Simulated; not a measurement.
# Yb4Pt8Si4, PBEsol: a self-consistent calculation at fixed positions

Program: an electronic-structure code (development build), plane waves with its own PAW datasets. The cell matches entry 1563574 of the Crystallography Open Database, at 1.038 times its volume per atom.

## Input

Lengths are in Å, energies in eV and positions fractional. Keys for the starting density, mixing and convergence are left out.

```yaml
crystal:
  lattice:
    - [7.27321495, 0.0, 0.0]
    - [0.0, 7.00087814, 0.0]
    - [0.0, 0.0, 5.4769057]
  atoms:
    - { symbol: Yb, position: [0.0257, 0.25, 0.63381] }
    - { symbol: Yb, position: [0.4743, 0.75, 0.13381] }
    - { symbol: Yb, position: [0.5257, 0.25, 0.86619] }
    - { symbol: Yb, position: [0.9743, 0.75, 0.36619] }
    - { symbol: Pt, position: [0.18212, 0.05092, 0.09147] }
    - { symbol: Pt, position: [0.31788, 0.94908, 0.59147] }
    - { symbol: Pt, position: [0.68212, 0.44908, 0.40853] }
    - { symbol: Pt, position: [0.81788, 0.55092, 0.90853] }
    - { symbol: Pt, position: [0.81788, 0.94908, 0.90853] }
    - { symbol: Pt, position: [0.68212, 0.05092, 0.40853] }
    - { symbol: Pt, position: [0.31788, 0.55092, 0.59147] }
    - { symbol: Pt, position: [0.18212, 0.44908, 0.09147] }
    - { symbol: Si, position: [0.3801, 0.25, 0.3655] }
    - { symbol: Si, position: [0.1199, 0.75, 0.8655] }
    - { symbol: Si, position: [0.8801, 0.25, 0.1345] }
    - { symbol: Si, position: [0.6199, 0.75, 0.6345] }
  symmetry: { detect: false, time_reversal: true }
kpoints:
  mp_grid: { grid: [3, 3, 4], shift: [0.0, 0.5, 0.0] }
magnetization:
  spin_polarized: true
scf:
  occupations: { method: fermi_dirac }
  lower_state_search: "off"
hamiltonian:
  pseudopotentials: { kind: paw }
  xc: pbesol
basis:
  ecutwfc: 420
```

## Result

- Free energy: -156279.8483 eV per cell, -9767.4905 eV per atom (its zero depends on the PAW datasets)
- Energy extrapolated to zero smearing: -156279.5061 eV per cell
- Valence electrons: 256
- k-points at the start of the run: 19
- Spin: collinear

Electrons near each atom are the smooth valence density's integral over a sphere (radii in Å: Yb 1.40, Pt 1.40, Si 1.40). The spheres may overlap, only waves up to 11 Å⁻¹ are summed, and the values aren't ionic charges. The spin moments are the program's own, from other spheres that don't overlap.

| Atom | Electrons | Spin moment, μB |
|---|---|---|
| Yb 1 | 22.12 | -0.10 |
| Yb 2 | 22.12 | -0.10 |
| Yb 3 | 22.12 | -0.10 |
| Yb 4 | 22.12 | -0.10 |
| Pt 5 | 17.11 | 0.00 |
| Pt 6 | 17.11 | 0.00 |
| Pt 7 | 17.11 | 0.00 |
| Pt 8 | 17.11 | 0.00 |
| Pt 9 | 17.11 | 0.00 |
| Pt 10 | 17.11 | 0.00 |
| Pt 11 | 17.11 | 0.00 |
| Pt 12 | 17.11 | 0.00 |
| Si 13 | 3.75 | 0.00 |
| Si 14 | 3.75 | 0.00 |
| Si 15 | 3.75 | 0.00 |
| Si 16 | 3.75 | 0.00 |

Long-wave Fourier components of the smooth valence density, as its integral over the cell times exp(-iG·r), in electrons:

| h k l | d, Å | Re | Im |
|---|---|---|---|
| 1 0 1 | 4.375 | -8.33 | 0.00 |
| 1 0 -1 | 4.375 | -8.33 | 0.00 |
| 0 1 1 | 4.314 | 32.8 | 0.00 |
| 0 1 -1 | 4.314 | -32.8 | 0.00 |
| 1 1 1 | 3.710 | -13.6 | 0.00 |
| 1 1 -1 | 3.710 | -13.6 | 0.00 |
| 1 -1 1 | 3.710 | 13.6 | 0.00 |
| 1 -1 -1 | 3.710 | 13.6 | 0.00 |
| 2 0 0 | 3.637 | 2.55 | 0.00 |
| 0 2 0 | 3.500 | 1.58 | 0.00 |
| 2 1 0 | 3.227 | -38.5 | 0.00 |
| 2 -1 0 | 3.227 | 38.5 | 0.00 |
| 2 0 1 | 3.030 | -17.0 | 0.00 |
| 2 0 -1 | 3.030 | 17.0 | 0.00 |

This state isn't known to be the ground state.
